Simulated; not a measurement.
# AsNH, r2SCAN: a self-consistent calculation at fixed positions

Program: an electronic-structure code (development build), plane waves with its own PAW datasets. The system is an isolated atom, molecule or cluster in a periodic box.

## Input

Lengths are in Å, energies in eV and positions fractional. Keys for the starting density, mixing and convergence are left out.

```yaml
crystal:
  lattice:
    - [10.449176, 0.0, 0.0]
    - [0.0, 10.377986, 0.0]
    - [0.0, 0.0, 11.462813]
  atoms:
    - { symbol: As, position: [0.550466454, 0.451449783, 0.580077797], spin: 1.0 }
    - { symbol: "N", position: [0.465853018, 0.462206571, 0.457971489] }
    - { symbol: H, position: [0.449533546, 0.548550217, 0.419922203] }
kpoints:
  mp_grid: { grid: [1, 1, 1], shift: [0.0, 0.0, 0.0] }
magnetization:
  spin_polarized: true
scf:
  occupations: { method: fermi_dirac }
hamiltonian:
  pseudopotentials: { kind: paw }
  xc: r2scan
basis:
  ecutwfc: 500
```

## Result

- Free energy: -5262.7925 eV per cell, -1754.2642 eV per atom (its zero depends on the PAW datasets)
- Energy extrapolated to zero smearing: -5262.7912 eV per cell
- Valence electrons: 21
- k-points at the start of the run: 1
- Spin: collinear
- Total spin moment of the cell: about 1.0 μB

Electrons near each atom are the smooth valence density's integral over a sphere (radii in Å: As 1.40, N 1.02, H 0.66). The spheres may overlap, only waves up to 11 Å⁻¹ are summed, and the values aren't ionic charges. The spin moments are the program's own, from other spheres that don't overlap.

| Atom | Electrons | Spin moment, μB |
|---|---|---|
| As 1 | 14.43 | 0.09 |
| N 2 | 5.14 | 0.04 |
| H 3 | 0.96 | 0.02 |

Long-wave Fourier components of the smooth valence density, as its integral over the cell times exp(-iG·r), in electrons:

| h k l | d, Å | Re | Im |
|---|---|---|---|
| 0 0 1 | 11.463 | -18.3 | 5.20 |
| 1 0 0 | 10.449 | -19.3 | 3.11 |
| 0 1 0 | 10.378 | -19.3 | -5.29 |
| 1 0 1 | 7.722 | 14.3 | -7.24 |
| 1 0 -1 | 7.722 | 19.3 | 2.19 |
| 0 1 1 | 7.693 | 18.6 | -0.14 |
| 0 1 -1 | 7.693 | 15.0 | 9.30 |
| 1 1 0 | 7.363 | 18.8 | 2.04 |
| 1 -1 0 | 7.363 | 16.7 | -7.70 |
| 1 1 1 | 6.195 | -15.7 | 3.01 |
| 1 1 -1 | 6.195 | -17.1 | -6.86 |
| 1 -1 1 | 6.195 | -10.7 | 10.2 |
| 1 -1 -1 | 6.195 | -18.5 | 2.88 |
| 0 0 2 | 5.731 | 11.4 | -8.07 |

This state isn't known to be the ground state.
